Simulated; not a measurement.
# PtSnHf, LDA with spin-orbit coupling: a self-consistent calculation at fixed positions

Program: an electronic-structure code (development build), plane waves with its own PAW datasets. The cell is strained, with displaced atoms. It was generated, and needn't be a real material.

## Input

Lengths are in Å, energies in eV and positions fractional. Keys for the starting density, mixing and convergence are left out.

```yaml
crystal:
  lattice:
    - [-0.045155, 3.211592, 3.192426]
    - [3.214626, -0.047333, 3.194604]
    - [3.178845, 3.17799, -0.011552]
  atoms:
    - { symbol: Pt, position: [0.499527, 0.437739, 0.557052] }
    - { symbol: Sn, position: [0.986361, 0.955633, 0.037796] }
    - { symbol: Hf, position: [0.229706, 0.298413, 0.192715] }
kpoints:
  mp_grid: { grid: [5, 5, 5], shift: [0.0, 0.0, 0.0] }
magnetization:
  noncollinear: true
  spin_orbit: true
scf:
  occupations: { method: cold, width: 0.0171 }
hamiltonian:
  pseudopotentials: { kind: paw_fr }
  xc: lda
basis:
  ecutwfc: 420
```

## Result

- Free energy: -33654.0590 eV per cell, -11218.0197 eV per atom (its zero depends on the PAW datasets)
- Energy extrapolated to zero smearing: -33654.0590 eV per cell
- Valence electrons: 58
- k-points at the start of the run: 63
- Spin: spinor wavefunctions, with every site's spin moment under 0.01 μB

Electrons near each atom are the smooth valence density's integral over a sphere (radii in Å: Pt 1.40, Sn 1.40, Hf 1.40). The spheres may overlap, only waves up to 11 Å⁻¹ are summed, and the values aren't ionic charges.

| Atom | Electrons |
|---|---|
| Pt 1 | 17.08 |
| Sn 2 | 12.54 |
| Hf 3 | 24.43 |

Long-wave Fourier components of the smooth valence density, as the integral over the cell of the density times exp(-iG·r), in electrons:

| h k l | d, Å | Re | Im |
|---|---|---|---|
| 0 1 0 | 3.742 | -8.59 | -21.0 |
| 1 0 0 | 3.738 | -0.76 | -18.7 |
| 0 0 1 | 3.687 | 4.28 | -16.0 |
| 1 1 1 | 3.669 | -6.83 | 19.9 |
| 0 1 1 | 3.219 | 2.01 | -0.29 |
| 1 0 1 | 3.218 | 3.25 | -14.0 |
| 1 1 0 | 3.199 | 0.76 | 10.7 |
| 1 -1 0 | 2.305 | 26.2 | 1.71 |
| 0 1 -1 | 2.274 | 22.0 | -0.22 |
| 1 0 -1 | 2.272 | 26.6 | 1.54 |
| 1 2 1 | 2.266 | 26.4 | 3.92 |
| 2 1 1 | 2.264 | 26.9 | 5.84 |
| 1 1 2 | 2.248 | 25.1 | 3.99 |
| 1 -1 1 | 1.955 | 8.56 | -6.25 |

This state isn't known to be the ground state.
